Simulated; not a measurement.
# B4Ir4Ca2, a composed functional: a self-consistent calculation at fixed positions

Program: an electronic-structure code (development build), plane waves with its own PAW datasets. The cell matches entry 7209442 of the Crystallography Open Database, at 0.996 times its volume per atom.

## Input

Lengths are in Å, energies in eV and positions fractional. Keys for the starting density, mixing and convergence are left out.

```yaml
crystal:
  lattice:
    - [0.0, 4.62271007, 2.93482414]
    - [5.35679063, 0.0, 2.93482414]
    - [5.35679063, 4.62271007, 0.0]
  atoms:
    - { symbol: B, position: [0.3202, 0.6798, 0.3202] }
    - { symbol: B, position: [0.6798, 0.3202, 0.6798] }
    - { symbol: B, position: [0.9298, 0.5702, 0.9298] }
    - { symbol: B, position: [0.5702, 0.9298, 0.5702] }
    - { symbol: Ir, position: [0.629, 0.371, 0.371] }
    - { symbol: Ir, position: [0.371, 0.629, 0.629] }
    - { symbol: Ir, position: [0.621, 0.879, 0.879] }
    - { symbol: Ir, position: [0.879, 0.621, 0.621] }
    - { symbol: Ca, position: [0.0, 0.0, 0.0] }
    - { symbol: Ca, position: [0.25, 0.25, 0.25] }
kpoints:
  mp_grid: { grid: [4, 4, 4], shift: [0.5, 0.0, 0.5] }
magnetization:
  spin_polarized: false
scf:
  occupations: { method: fermi_dirac }
  lower_state_search: "off"
hamiltonian:
  pseudopotentials: { kind: paw }
  xc: { exchange: r2scan, correlation: pbesol }
basis:
  ecutwfc: 500
```

## Result

- Free energy: -52134.1372 eV per cell, -5213.4137 eV per atom (its zero depends on the PAW datasets)
- Energy extrapolated to zero smearing: -52134.1057 eV per cell
- Valence electrons: 100
- k-points at the start of the run: 15
- Spin: not polarised

Electrons near each atom are the smooth valence density's integral over a sphere (radii in Å: B 1.15, Ir 1.40, Ca 1.40). The spheres may overlap, only waves up to 11 Å⁻¹ are summed, and the values aren't ionic charges.

| Atom | Electrons |
|---|---|
| B 1 | 3.24 |
| B 2 | 3.24 |
| B 3 | 3.24 |
| B 4 | 3.24 |
| Ir 5 | 16.51 |
| Ir 6 | 16.51 |
| Ir 7 | 16.51 |
| Ir 8 | 16.51 |
| Ca 9 | 8.46 |
| Ca 10 | 8.46 |

Long-wave Fourier components of the smooth valence density, as its integral over the cell times exp(-iG·r), in electrons:

| h k l | d, Å | Re | Im |
|---|---|---|---|
| 0 0 1 | 4.498 | -12.8 | 12.8 |
| 0 1 0 | 4.498 | -12.8 | 12.8 |
| 1 0 0 | 4.498 | -12.8 | 12.8 |
| 1 1 1 | 4.498 | -12.8 | -12.8 |
| 1 1 2 | 3.500 | 5.72 | 0.00 |
| 1 -1 0 | 3.500 | 5.72 | 0.00 |
| 0 1 2 | 2.897 | 19.0 | 19.0 |
| 0 2 1 | 2.897 | 19.0 | 19.0 |
| 1 2 2 | 2.897 | 19.0 | -19.0 |
| 1 -1 -1 | 2.897 | 19.0 | 19.0 |
| 0 2 2 | 2.678 | -20.3 | 0.00 |
| 1 0 2 | 2.644 | -4.91 | -4.91 |
| 1 -1 1 | 2.644 | -4.91 | 4.91 |
| 2 0 1 | 2.644 | -4.91 | -4.91 |

This state isn't known to be the ground state.
